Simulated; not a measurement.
# O6Ti2Hg2Pt, r2SCAN: a self-consistent calculation at fixed positions

Program: an electronic-structure code (development build), plane waves with its own PAW datasets. The cell is a crystal's, with a point defect. It was generated, and needn't be a real material.

## Input

Lengths are in Å, energies in eV and positions fractional. Keys for the starting density, mixing and convergence are left out.

```yaml
crystal:
  lattice:
    - [2.736632, 4.712057, 0.021058]
    - [-2.841772, 4.77276, 0.010286]
    - [-2.797643, 1.626409, 4.647922]
  atoms:
    - { symbol: O, position: [0.668227, 0.065061, 0.745466] }
    - { symbol: O, position: [0.239722, 0.931577, 0.731198] }
    - { symbol: O, position: [0.805699, 0.516521, 0.715061] }
    - { symbol: O, position: [0.755246, 0.098908, 0.258298] }
    - { symbol: O, position: [0.309788, 0.918389, 0.23989] }
    - { symbol: O, position: [0.170573, 0.457157, 0.276764] }
    - { symbol: Ti, position: [0.985522, 0.00838, 0.013924] }
    - { symbol: Ti, position: [0.475064, 0.027473, 0.482999] }
    - { symbol: Hg, position: [0.227822, 0.50538, 0.760796] }
    - { symbol: Hg, position: [0.757091, 0.504432, 0.259036] }
    - { symbol: Pt, position: [0.59296, 0.441152, 0.625108] }
kpoints:
  mp_grid: { grid: [4, 5, 4], shift: [0.0, 0.0, 0.0] }
magnetization:
  spin_polarized: false
scf:
  occupations: { method: fermi_dirac }
  lower_state_search: "off"
hamiltonian:
  pseudopotentials: { kind: paw }
  xc: r2scan
total_charge: -2
basis:
  ecutwfc: 500
```

## Result

- Free energy: -48568.2085 eV per cell, -4415.2917 eV per atom (its zero depends on the PAW datasets)
- Energy extrapolated to zero smearing: -48568.1655 eV per cell
- Valence electrons: 120
- k-points at the start of the run: 42
- Spin: not polarised

Electrons near each atom are the smooth valence density's integral over a sphere (radii in Å: O 0.95, Ti 1.40, Hg 1.40, Pt 1.40). The spheres may overlap, only waves up to 11 Å⁻¹ are summed, and the values aren't ionic charges.

| Atom | Electrons |
|---|---|
| O 1 | 6.18 |
| O 2 | 5.77 |
| O 3 | 6.36 |
| O 4 | 5.79 |
| O 5 | 5.86 |
| O 6 | 5.84 |
| Ti 7 | 12.08 |
| Ti 8 | 12.25 |
| Hg 9 | 19.49 |
| Hg 10 | 19.28 |
| Pt 11 | 20.71 |

Long-wave Fourier components of the smooth valence density, as its integral over the cell times exp(-iG·r), in electrons:

| h k l | d, Å | Re | Im |
|---|---|---|---|
| 0 0 1 | 4.648 | -12.7 | 8.21 |
| 0 1 1 | 4.584 | 11.5 | -5.50 |
| 1 0 0 | 4.516 | -8.50 | 7.21 |
| 1 1 0 | 4.480 | 10.9 | -3.93 |
| 0 1 0 | 3.984 | -17.2 | -7.09 |
| 1 1 1 | 3.933 | -12.5 | 12.4 |
| 1 0 -1 | 3.920 | 7.40 | 2.19 |
| 0 1 2 | 2.831 | 27.8 | 4.71 |
| 1 0 1 | 2.822 | 31.6 | -9.86 |
| 1 1 -1 | 2.800 | 23.7 | -2.92 |
| 1 -1 -1 | 2.789 | 16.8 | 7.63 |
| 1 2 1 | 2.776 | 34.2 | -13.0 |
| 2 1 0 | 2.724 | 18.8 | 10.4 |
| 0 1 -1 | 2.418 | 6.48 | 9.37 |

This state isn't known to be the ground state.
